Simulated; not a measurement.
# HgRbCu, a composed functional: a self-consistent calculation at fixed positions

Program: an electronic-structure code (development build), plane waves with its own PAW datasets. The cell is a known structure type with other elements put in, then strained and with its atoms displaced. It was generated, and needn't be a real material.

## Input

Lengths are in Å, energies in eV and positions fractional. Keys for the starting density, mixing and convergence are left out.

```yaml
crystal:
  lattice:
    - [0.066353, 3.529152, 3.463578]
    - [3.536312, 0.012032, 3.517899]
    - [3.535113, 3.582274, 0.013231]
  atoms:
    - { symbol: Hg, position: [0.972012, 0.031498, 0.011723] }
    - { symbol: Rb, position: [0.411845, 0.49644, 0.528344] }
    - { symbol: Cu, position: [0.172908, 0.308876, 0.274857], spin: 1.0 }
kpoints:
  mp_grid: { grid: [3, 3, 3], shift: [0, 0, 0] }
magnetization:
  spin_polarized: true
scf:
  occupations: { method: gaussian, width: 0.2294 }
hamiltonian:
  pseudopotentials: { kind: paw }
  xc:
    exchange: hjs_pbesol
    correlation: pbesol
    exx: { coeff: 0.234, omega: 0.206 }
basis:
  ecutwfc: 420
```

## Result

The hybrid ran on the mesh above. Its free energy and density were then corrected to a 5×5×5 mesh, by adding the change that a PBEsol run showed between the two meshes.

- Free energy: -23534.9462 eV per cell, -7844.9821 eV per atom (its zero depends on the PAW datasets)
- Valence electrons: 48
- k-points at the start of the run: 14
- Spin: collinear, with every site's spin moment under 0.01 μB

Electrons near each atom are the smooth valence density's integral over a sphere (radii in Å: Hg 1.40, Rb 1.40, Cu 1.40). The spheres may overlap, only waves up to 11 Å⁻¹ are summed, and the values aren't ionic charges.

| Atom | Electrons |
|---|---|
| Hg 1 | 18.56 |
| Rb 2 | 7.54 |
| Cu 3 | 18.29 |

Long-wave Fourier components of the smooth valence density, as its integral over the cell times exp(-iG·r), in electrons:

| h k l | d, Å | Re | Im |
|---|---|---|---|
| 1 1 1 | 4.090 | 10.7 | 12.7 |
| 0 1 0 | 4.072 | 3.43 | -18.4 |
| 0 0 1 | 4.069 | 7.15 | -16.3 |
| 1 0 0 | 3.988 | 17.8 | -14.7 |
| 1 0 1 | 3.549 | 3.92 | -1.77 |
| 0 1 1 | 3.502 | 4.93 | 3.28 |
| 1 1 0 | 3.483 | 2.68 | 0.57 |
| 1 1 2 | 2.516 | 26.6 | -3.72 |
| 0 1 -1 | 2.501 | 26.5 | -3.51 |
| 1 2 1 | 2.494 | 25.0 | -7.09 |
| 2 1 1 | 2.471 | 24.1 | 8.99 |
| 1 -1 0 | 2.470 | 21.0 | 15.3 |
| 1 0 -1 | 2.446 | 22.7 | 12.4 |
| 1 0 2 | 2.148 | 4.36 | 11.7 |

This state isn't known to be the ground state.
